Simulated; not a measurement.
# La2Ni2Mg4, PBE: a self-consistent calculation at fixed positions

Program: an electronic-structure code (development build), plane waves with its own PAW datasets. The cell is disordered. It was generated, and needn't be a real material.

## Input

Lengths are in Å, energies in eV and positions fractional. Keys for the starting density, mixing and convergence are left out.

```yaml
crystal:
  lattice:
    - [6.391531, 1.213417, 0.74109]
    - [-0.712492, 5.497959, 1.427451]
    - [0.131251, 1.496245, 5.478782]
  atoms:
    - { symbol: La, position: [0.405152, 0.640788, 0.050729] }
    - { symbol: La, position: [0.157443, 0.053619, 0.267122] }
    - { symbol: Ni, position: [0.723939, 0.146413, 0.886742] }
    - { symbol: Ni, position: [0.822622, 0.807099, 0.725585] }
    - { symbol: Mg, position: [0.837257, 0.476065, 0.221757] }
    - { symbol: Mg, position: [0.572214, 0.622003, 0.529982] }
    - { symbol: Mg, position: [0.534291, 0.109553, 0.486419] }
    - { symbol: Mg, position: [0.041965, 0.454708, 0.599753] }
kpoints:
  mp_grid: { grid: [3, 4, 4], shift: [0.5, 0.0, 0.5] }
magnetization:
  spin_polarized: false
scf:
  occupations: { method: fermi_dirac }
  lower_state_search: "off"
hamiltonian:
  pseudopotentials: { kind: paw }
  xc: pbe
basis:
  ecutwfc: 420
```

## Result

- Free energy: -31872.1673 eV per cell, -3984.0209 eV per atom (its zero depends on the PAW datasets)
- Energy extrapolated to zero smearing: -31872.0552 eV per cell
- Valence electrons: 98
- k-points at the start of the run: 24
- Spin: not polarised

Electrons near each atom are the smooth valence density's integral over a sphere (radii in Å: La 1.40, Ni 1.38, Mg 1.40). The spheres may overlap, only waves up to 11 Å⁻¹ are summed, and the values aren't ionic charges.

| Atom | Electrons |
|---|---|
| La 1 | 8.37 |
| La 2 | 8.31 |
| Ni 3 | 17.25 |
| Ni 4 | 17.53 |
| Mg 5 | 9.14 |
| Mg 6 | 9.14 |
| Mg 7 | 9.20 |
| Mg 8 | 9.05 |

Long-wave Fourier components of the smooth valence density, as its integral over the cell times exp(-iG·r), in electrons:

| h k l | d, Å | Re | Im |
|---|---|---|---|
| 1 0 0 | 6.440 | -1.29 | 31.1 |
| 0 1 0 | 4.989 | 1.47 | 2.38 |
| 0 0 1 | 4.887 | -6.53 | 14.5 |
| 0 1 1 | 4.864 | -2.52 | 3.32 |
| 1 0 1 | 4.233 | -21.4 | 7.54 |
| 1 1 1 | 4.207 | -6.84 | -1.91 |
| 1 -1 0 | 3.952 | -4.54 | 4.80 |
| 1 1 0 | 3.935 | -6.18 | 6.16 |
| 1 0 -1 | 3.624 | 22.5 | 1.48 |
| 1 -1 -1 | 3.621 | 5.45 | 2.98 |
| 2 0 0 | 3.220 | -7.84 | 0.63 |
| 2 0 1 | 2.911 | -23.9 | 2.57 |
| 2 1 1 | 2.900 | -19.4 | -21.8 |
| 0 1 -1 | 2.865 | 13.5 | -14.7 |

This state isn't known to be the ground state.
